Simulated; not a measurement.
# TlS2Y, a composed functional with spin-orbit coupling: a self-consistent calculation at fixed positions

Program: an electronic-structure code (development build), plane waves with its own PAW datasets. The cell is a known structure type with other elements put in, at an estimated volume. It was generated, and needn't be a real material.

## Input

Lengths are in Å, energies in eV and positions fractional. Keys for the starting density, mixing and convergence are left out.

```yaml
crystal:
  lattice:
    - [3.704239, 0.0, 0.0]
    - [-1.85212, 3.207968, 0.0]
    - [-1.85212, 1.069319, 7.649987]
  atoms:
    - { symbol: Tl, position: [0.1667, 0.8333, 0.5001] }
    - { symbol: S, position: [0.39, 0.61, 0.17] }
    - { symbol: "Y", position: [0.0, 0.0, 0.0] }
    - { symbol: S, position: [0.61, 0.39, 0.83] }
kpoints:
  mp_grid: { grid: [3, 3, 1], shift: [0, 0, 0] }
magnetization:
  noncollinear: true
  spin_orbit: true
scf:
  occupations: { method: fermi_dirac }
hamiltonian:
  pseudopotentials: { kind: paw_fr }
  xc: { exchange: pbesol, correlation: pbesol, exx: { coeff: 0.337 } }
basis:
  ecutwfc: 420
```

## Result

The hybrid ran on the mesh above. Its free energy and density were then corrected to a 6×6×3 mesh, by adding the change that a PBEsol run showed between the two meshes.

- Free energy: -16958.4878 eV per cell, -4239.6219 eV per atom (its zero depends on the PAW datasets)
- Valence electrons: 36
- k-points at the start of the run: 4
- Spin: spinor wavefunctions, with every site's spin moment under 0.01 μB

Electrons near each atom are the smooth valence density's integral over a sphere (radii in Å: Tl 1.40, S 1.32, Y 1.40). The spheres may overlap, only waves up to 11 Å⁻¹ are summed, and the values aren't ionic charges.

| Atom | Electrons |
|---|---|
| Tl 1 | 11.13 |
| S 2 | 5.58 |
| Y 3 | 9.29 |
| S 4 | 5.58 |

Long-wave Fourier components of the smooth valence density, as the integral over the cell of the density times exp(-iG·r), in electrons:

| h k l | d, Å | Re | Im |
|---|---|---|---|
| 0 0 1 | 7.650 | 3.21 | 0.00 |
| 0 0 2 | 3.825 | 11.2 | -0.02 |
| 0 1 0 | 3.177 | 4.67 | 6.37 |
| 1 0 0 | 3.177 | 4.67 | -6.37 |
| 1 -1 -1 | 3.177 | 4.67 | 6.37 |
| 0 1 1 | 3.090 | 2.90 | -6.19 |
| 1 0 -1 | 3.090 | 2.90 | 6.19 |
| 1 -1 0 | 3.090 | 2.90 | -6.19 |
| 0 1 -1 | 2.800 | -2.75 | -5.58 |
| 1 0 1 | 2.800 | -2.75 | 5.58 |
| 1 -1 -2 | 2.800 | -2.75 | -5.58 |
| 0 1 2 | 2.629 | 11.4 | 5.17 |
| 1 0 -2 | 2.629 | 11.4 | -5.17 |
| 1 -1 1 | 2.629 | 11.4 | 5.17 |

This state isn't known to be the ground state.
